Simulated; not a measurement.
# LaH2, PBE: a self-consistent calculation at fixed positions

Program: an electronic-structure code (development build), plane waves with its own PAW datasets. The cell is a known structure type with other elements put in, at an estimated volume. It was generated, and needn't be a real material.

## Input

Lengths are in Å, energies in eV and positions fractional. Keys for the starting density, mixing and convergence are left out.

```yaml
crystal:
  lattice:
    - [0.0, 2.83101, 2.83101]
    - [2.83101, 0.0, 2.83101]
    - [2.83101, 2.83101, 0.0]
  atoms:
    - { symbol: La, position: [0.0, 0.0, 0.0] }
    - { symbol: H, position: [0.25, 0.25, 0.25] }
    - { symbol: H, position: [0.75, 0.75, 0.75] }
kpoints:
  mp_grid: { grid: [6, 6, 6], shift: [0.0, 0.0, 0.0] }
magnetization:
  spin_polarized: false
scf:
  occupations: { method: cold, width: 0.0655 }
  lower_state_search: "off"
hamiltonian:
  pseudopotentials: { kind: paw }
  xc: pbe
basis:
  ecutwfc: 420
```

## Result

- Free energy: -6283.7328 eV per cell, -2094.5776 eV per atom (its zero depends on the PAW datasets)
- Energy extrapolated to zero smearing: -6283.7323 eV per cell
- Valence electrons: 13
- k-points at the start of the run: 16
- Spin: not polarised

Electrons near each atom are the smooth valence density's integral over a sphere (radii in Å: La 1.40, H 0.66). The spheres may overlap, only waves up to 11 Å⁻¹ are summed, and the values aren't ionic charges.

| Atom | Electrons |
|---|---|
| La 1 | 8.16 |
| H 2 | 0.67 |
| H 3 | 0.67 |

Long-wave Fourier components of the smooth valence density, as its integral over the cell times exp(-iG·r), in electrons:

| h k l | d, Å | Re | Im |
|---|---|---|---|
| 1 1 1 | 3.269 | 4.53 | 0.00 |
| 0 0 1 | 3.269 | 4.53 | 0.00 |
| 0 1 0 | 3.269 | 4.53 | 0.00 |
| 1 0 0 | 3.269 | 4.53 | 0.00 |
| 0 1 1 | 2.831 | 2.17 | 0.00 |
| 1 0 1 | 2.831 | 2.17 | 0.00 |
| 1 1 0 | 2.831 | 2.17 | 0.00 |
| 1 1 2 | 2.002 | 2.43 | 0.00 |
| 1 -1 0 | 2.002 | 2.43 | 0.00 |
| 0 1 -1 | 2.002 | 2.43 | 0.00 |
| 1 0 -1 | 2.002 | 2.43 | 0.00 |
| 1 2 1 | 2.002 | 2.43 | 0.00 |
| 2 1 1 | 2.002 | 2.43 | 0.00 |
| 0 2 1 | 1.707 | 0.62 | 0.00 |

This state isn't known to be the ground state.
